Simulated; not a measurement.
# Ho2Ru4, PBE: a self-consistent calculation at fixed positions

Program: an electronic-structure code (development build), plane waves with its own PAW datasets. The cell is a known structure type with other elements put in, then strained and with its atoms displaced. It was generated, and needn't be a real material.

## Input

Lengths are in Å, energies in eV and positions fractional. Keys for the starting density, mixing and convergence are left out.

```yaml
crystal:
  lattice:
    - [0.009179, 3.77424, 3.88504]
    - [3.674607, 0.064938, 3.829281]
    - [3.728377, 3.772251, 0.011168]
  atoms:
    - { symbol: Ho, position: [0.020064, 0.945987, 0.042547], spin: 4.0 }
    - { symbol: Ho, position: [0.25914, 0.236648, 0.248191], spin: 4.0 }
    - { symbol: Ru, position: [0.638035, 0.631821, 0.584259], spin: 2.0 }
    - { symbol: Ru, position: [0.145956, 0.647725, 0.567638], spin: 2.0 }
    - { symbol: Ru, position: [0.642018, 0.629892, 0.160915], spin: 2.0 }
    - { symbol: Ru, position: [0.617711, 0.123453, 0.590417], spin: 2.0 }
kpoints:
  mp_grid: { grid: [4, 4, 4], shift: [0.5, 0.5, 0.5] }
magnetization:
  spin_polarized: true
scf:
  occupations: { method: methfessel_paxton, width: 0.0234 }
hamiltonian:
  pseudopotentials: { kind: paw }
  xc: pbe
basis:
  ecutwfc: 420
```

## Result

- Free energy: -46153.0563 eV per cell, -7692.1761 eV per atom (its zero depends on the PAW datasets)
- Energy extrapolated to zero smearing: -46153.0563 eV per cell
- Valence electrons: 106
- k-points at the start of the run: 32
- Spin: collinear
- Total spin moment of the cell: about 7.6 μB

Electrons near each atom are the smooth valence density's integral over a sphere (radii in Å: Ho 1.40, Ru 1.40). The spheres may overlap, only waves up to 11 Å⁻¹ are summed, and the values aren't ionic charges. The spin moments are the program's own, from other spheres that don't overlap.

| Atom | Electrons | Spin moment, μB |
|---|---|---|
| Ho 1 | 19.07 | 3.76 |
| Ho 2 | 19.04 | 3.77 |
| Ru 3 | 15.47 | -0.03 |
| Ru 4 | 15.36 | 0.03 |
| Ru 5 | 15.53 | -0.02 |
| Ru 6 | 15.29 | 0.02 |

Long-wave Fourier components of the smooth valence density, as its integral over the cell times exp(-iG·r), in electrons:

| h k l | d, Å | Re | Im |
|---|---|---|---|
| 1 1 1 | 4.376 | -1.99 | 0.04 |
| 0 0 1 | 4.360 | -9.87 | -13.4 |
| 1 0 0 | 4.360 | -2.00 | -0.95 |
| 0 1 0 | 4.276 | 1.53 | 8.41 |
| 1 1 0 | 3.851 | -0.89 | 2.67 |
| 1 0 1 | 3.740 | 4.93 | -5.56 |
| 0 1 1 | 3.696 | 5.23 | -0.51 |
| 2 1 1 | 2.707 | 23.3 | -3.75 |
| 1 0 -1 | 2.683 | 25.0 | -0.41 |
| 0 1 -1 | 2.659 | 21.2 | 1.34 |
| 1 1 2 | 2.652 | 24.0 | 5.93 |
| 1 2 1 | 2.651 | 23.5 | -1.95 |
| 1 -1 0 | 2.607 | 22.6 | -8.46 |
| 2 1 0 | 2.322 | 25.6 | 16.6 |

This state isn't known to be the ground state. An open f shell has many self-consistent states, and a run often ends in a higher one.
